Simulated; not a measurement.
# Se2Cu3Cl2O6, PBE: a self-consistent calculation at fixed positions

Program: an electronic-structure code (development build), plane waves with its own PAW datasets. The cell is a slab in vacuum. It was generated, and needn't be a real material.

## Input

Lengths are in Å, energies in eV and positions fractional. Keys for the starting density, mixing and convergence are left out.

```yaml
crystal:
  lattice:
    - [5.467375, 0.0, 0.0]
    - [2.151979, 7.269041, 0.0]
    - [0.0, 0.0, 22.44066476]
  atoms:
    - { symbol: Se, position: [0.945792, 0.784292, 0.46648828] }
    - { symbol: Se, position: [0.355673, 0.381362, 0.55293369] }
    - { symbol: Cu, position: [0.115181, 0.065359, 0.50158284] }
    - { symbol: Cu, position: [0.709035, 0.955822, 0.59432556] }
    - { symbol: Cu, position: [0.638501, 0.164448, 0.40567444] }
    - { symbol: Cl, position: [0.544604, 0.739281, 0.57168719] }
    - { symbol: Cl, position: [0.807347, 0.416977, 0.43514968] }
    - { symbol: O, position: [0.170711, 0.919955, 0.43989342] }
    - { symbol: O, position: [0.41272, 0.201287, 0.48232679] }
    - { symbol: O, position: [0.124965, 0.24279, 0.56182013] }
    - { symbol: O, position: [0.918475, 0.927299, 0.53035619] }
    - { symbol: O, position: [0.579511, 0.251317, 0.58032176] }
    - { symbol: O, position: [0.660132, 0.907766, 0.42541691] }
kpoints:
  mp_grid: { grid: [4, 3, 1], shift: [0.5, 0.0, 0.0] }
magnetization:
  spin_polarized: false
scf:
  occupations: { method: fermi_dirac }
hamiltonian:
  pseudopotentials: { kind: paw }
  xc: pbe
basis:
  ecutwfc: 420
efield:
  axis: 3
  dipole_correction: true
```

## Result

- Free energy: -36364.5915 eV per cell, -2797.2763 eV per atom (its zero depends on the PAW datasets)
- Energy extrapolated to zero smearing: -36364.4963 eV per cell
- Valence electrons: 139
- k-points at the start of the run: 6
- Spin: not polarised

Electrons near each atom are the smooth valence density's integral over a sphere (radii in Å: Se 1.40, Cu 1.40, Cl 1.28, O 0.95). The spheres may overlap, only waves up to 11 Å⁻¹ are summed, and the values aren't ionic charges.

| Atom | Electrons |
|---|---|
| Se 1 | 15.69 |
| Se 2 | 16.70 |
| Cu 3 | 19.49 |
| Cu 4 | 18.72 |
| Cu 5 | 18.24 |
| Cl 6 | 6.22 |
| Cl 7 | 6.13 |
| O 8 | 5.61 |
| O 9 | 5.46 |
| O 10 | 5.58 |
| O 11 | 5.79 |
| O 12 | 6.04 |
| O 13 | 5.56 |

Long-wave Fourier components of the smooth valence density, as its integral over the cell times exp(-iG·r), in electrons:

| h k l | d, Å | Re | Im |
|---|---|---|---|
| 0 0 1 | 22.441 | -127 | 3.01 |
| 0 0 2 | 11.220 | 93.7 | -5.13 |
| 0 0 3 | 7.480 | -50.1 | 5.75 |
| 0 1 0 | 7.269 | 46.1 | -18.6 |
| 0 1 1 | 6.915 | -44.1 | 15.7 |
| 0 1 -1 | 6.915 | -38.9 | 17.1 |
| 0 1 2 | 6.101 | 32.0 | -8.33 |
| 0 1 -2 | 6.101 | 26.9 | -12.4 |
| 0 0 4 | 5.610 | 8.54 | -4.78 |
| 1 0 0 | 5.242 | -2.80 | 17.4 |
| 0 1 3 | 5.213 | -12.8 | -1.67 |
| 0 1 -3 | 5.213 | -15.8 | 7.10 |
| 1 0 1 | 5.105 | 2.91 | -15.7 |
| 1 0 -1 | 5.105 | -4.41 | -8.23 |

This state isn't known to be the ground state.
